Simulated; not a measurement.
# F4S4Hg6, a composed functional: a self-consistent calculation at fixed positions

Program: an electronic-structure code (development build), plane waves with its own PAW datasets. The cell is a slab in vacuum. It was generated, and needn't be a real material.

## Input

Lengths are in Å, energies in eV and positions fractional. Keys for the starting density, mixing and convergence are left out.

```yaml
crystal:
  lattice:
    - [7.170096, 0.0, 0.0]
    - [-2.390175, -6.587009, 0.0]
    - [0.0, 0.0, 22.38805443]
  atoms:
    - { symbol: F, position: [0.010767, 0.05216, 0.37966676] }
    - { symbol: F, position: [0.141577, 0.766505, 0.48438819] }
    - { symbol: F, position: [0.760954, 0.300714, 0.46820186] }
    - { symbol: F, position: [0.962544, 0.937111, 0.62033324] }
    - { symbol: S, position: [0.263852, 0.306976, 0.5108834] }
    - { symbol: S, position: [0.656182, 0.790069, 0.48457077] }
    - { symbol: S, position: [0.510483, 0.058439, 0.59718858] }
    - { symbol: S, position: [0.997304, 0.448647, 0.61693239] }
    - { symbol: Hg, position: [0.184166, 0.495603, 0.42229149] }
    - { symbol: Hg, position: [0.7868, 0.580128, 0.55818299] }
    - { symbol: Hg, position: [0.423374, 0.134954, 0.44972151] }
    - { symbol: Hg, position: [0.829026, 0.682738, 0.39761641] }
    - { symbol: Hg, position: [0.962101, 0.069683, 0.50937001] }
    - { symbol: Hg, position: [0.281512, 0.73905, 0.59855591] }
kpoints:
  mp_grid: { grid: [3, 3, 1], shift: [0.5, 0.0, 0.0] }
magnetization:
  spin_polarized: false
scf:
  occupations: { method: fermi_dirac }
  lower_state_search: "off"
hamiltonian:
  pseudopotentials: { kind: paw }
  xc: { exchange: r2scan, correlation: pbesol }
efield:
  axis: 3
  dipole_correction: true
basis:
  ecutwfc: 500
```

## Result

- Free energy: -89923.8782 eV per cell, -6423.1342 eV per atom (its zero depends on the PAW datasets)
- Energy extrapolated to zero smearing: -89923.7420 eV per cell
- Valence electrons: 172
- k-points at the start of the run: 5
- Spin: not polarised

Electrons near each atom are the smooth valence density's integral over a sphere (radii in Å: F 0.96, S 1.32, Hg 1.40). The spheres may overlap, only waves up to 11 Å⁻¹ are summed, and the values aren't ionic charges.

| Atom | Electrons |
|---|---|
| F 1 | 6.63 |
| F 2 | 6.66 |
| F 3 | 6.66 |
| F 4 | 6.61 |
| S 5 | 5.43 |
| S 6 | 5.24 |
| S 7 | 5.11 |
| S 8 | 5.22 |
| Hg 9 | 18.38 |
| Hg 10 | 18.44 |
| Hg 11 | 18.39 |
| Hg 12 | 18.36 |
| Hg 13 | 18.60 |
| Hg 14 | 18.64 |

Long-wave Fourier components of the smooth valence density, as its integral over the cell times exp(-iG·r), in electrons:

| h k l | d, Å | Re | Im |
|---|---|---|---|
| 0 0 1 | 22.388 | -151 | -2.36 |
| 0 0 2 | 11.194 | 98.7 | 5.79 |
| 0 0 3 | 7.463 | -36.3 | -10.1 |
| 1 0 0 | 6.740 | 33.2 | -2.56 |
| 0 1 0 | 6.587 | -3.07 | 18.6 |
| 1 0 1 | 6.454 | -24.6 | -1.26 |
| 1 0 -1 | 6.454 | -30.1 | 4.84 |
| 0 1 1 | 6.319 | -6.59 | -9.64 |
| 0 1 -1 | 6.319 | 10.6 | -16.2 |
| 1 -1 0 | 5.803 | 2.01 | -16.5 |
| 1 0 2 | 5.774 | 11.8 | 4.15 |
| 1 0 -2 | 5.774 | 15.0 | -3.38 |
| 0 1 2 | 5.677 | 16.5 | -6.37 |
| 0 1 -2 | 5.677 | -13.8 | 3.25 |

This state isn't known to be the ground state.
